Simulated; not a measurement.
# Ce4Ni4Ge4, a composed functional: a self-consistent calculation at fixed positions

Program: an electronic-structure code (development build), plane waves with its own PAW datasets. The cell is a known structure type with other elements put in, then strained and with its atoms displaced. It was generated, and needn't be a real material.

## Input

Lengths are in Å, energies in eV and positions fractional. Keys for the starting density, mixing and convergence are left out.

```yaml
crystal:
  lattice:
    - [6.935406, 0.060307, -0.09422]
    - [0.060907, 7.314911, -0.011461]
    - [-0.057478, -0.006923, 4.445751]
  atoms:
    - { symbol: Ce, position: [0.471177, 0.213771, 0.764688] }
    - { symbol: Ce, position: [0.516461, 0.818965, 0.242868] }
    - { symbol: Ce, position: [0.007205, 0.696505, 0.234556] }
    - { symbol: Ce, position: [0.975696, 0.311305, 0.733805] }
    - { symbol: Ni, position: [0.646318, 0.613753, 0.715675] }
    - { symbol: Ni, position: [0.308432, 0.411521, 0.250018] }
    - { symbol: Ni, position: [0.812771, 0.060213, 0.273865] }
    - { symbol: Ni, position: [0.191411, 0.915247, 0.745483] }
    - { symbol: Ge, position: [0.826008, 0.912911, 0.801885] }
    - { symbol: Ge, position: [0.176676, 0.094786, 0.269048] }
    - { symbol: Ge, position: [0.701165, 0.406776, 0.232128] }
    - { symbol: Ge, position: [0.324298, 0.626277, 0.733724] }
kpoints:
  mp_grid: { grid: [3, 3, 4], shift: [0.0, 0.5, 0.5] }
magnetization:
  spin_polarized: false
scf:
  occupations: { method: fermi_dirac }
  lower_state_search: "off"
hamiltonian:
  pseudopotentials: { kind: paw }
  xc: { exchange: { pbe: 0.8, rpbe: 0.2 }, correlation: vwn5 }
basis:
  ecutwfc: 420
```

## Result

- Free energy: -67397.2874 eV per cell, -5616.4406 eV per atom (its zero depends on the PAW datasets)
- Energy extrapolated to zero smearing: -67396.9787 eV per cell
- Valence electrons: 176
- k-points at the start of the run: 18
- Spin: not polarised

Electrons near each atom are the smooth valence density's integral over a sphere (radii in Å: Ce 1.40, Ni 1.38, Ge 1.40). The spheres may overlap, only waves up to 11 Å⁻¹ are summed, and the values aren't ionic charges.

| Atom | Electrons |
|---|---|
| Ce 1 | 9.45 |
| Ce 2 | 9.52 |
| Ce 3 | 9.49 |
| Ce 4 | 9.46 |
| Ni 5 | 17.84 |
| Ni 6 | 17.65 |
| Ni 7 | 17.82 |
| Ni 8 | 17.84 |
| Ge 9 | 13.27 |
| Ge 10 | 13.19 |
| Ge 11 | 13.15 |
| Ge 12 | 13.32 |

Long-wave Fourier components of the smooth valence density, as its integral over the cell times exp(-iG·r), in electrons:

| h k l | d, Å | Re | Im |
|---|---|---|---|
| 0 1 0 | 7.314 | 4.49 | 5.63 |
| 1 0 0 | 6.933 | -1.72 | -1.54 |
| 1 1 0 | 5.075 | 26.6 | -2.20 |
| 1 -1 0 | 4.990 | 29.7 | 5.85 |
| 0 0 1 | 4.444 | -2.71 | -0.81 |
| 0 1 -1 | 3.803 | 34.1 | -0.08 |
| 0 1 1 | 3.794 | -30.2 | 1.06 |
| 1 0 -1 | 3.788 | -2.57 | 7.56 |
| 1 0 1 | 3.697 | 4.94 | -3.47 |
| 0 2 0 | 3.657 | 20.8 | 2.66 |
| 2 0 0 | 3.466 | -41.0 | 0.96 |
| 1 1 -1 | 3.379 | -20.7 | -0.02 |
| 1 -1 -1 | 3.347 | -12.2 | -1.67 |
| 1 1 1 | 3.309 | 16.3 | 13.2 |

This state isn't known to be the ground state.
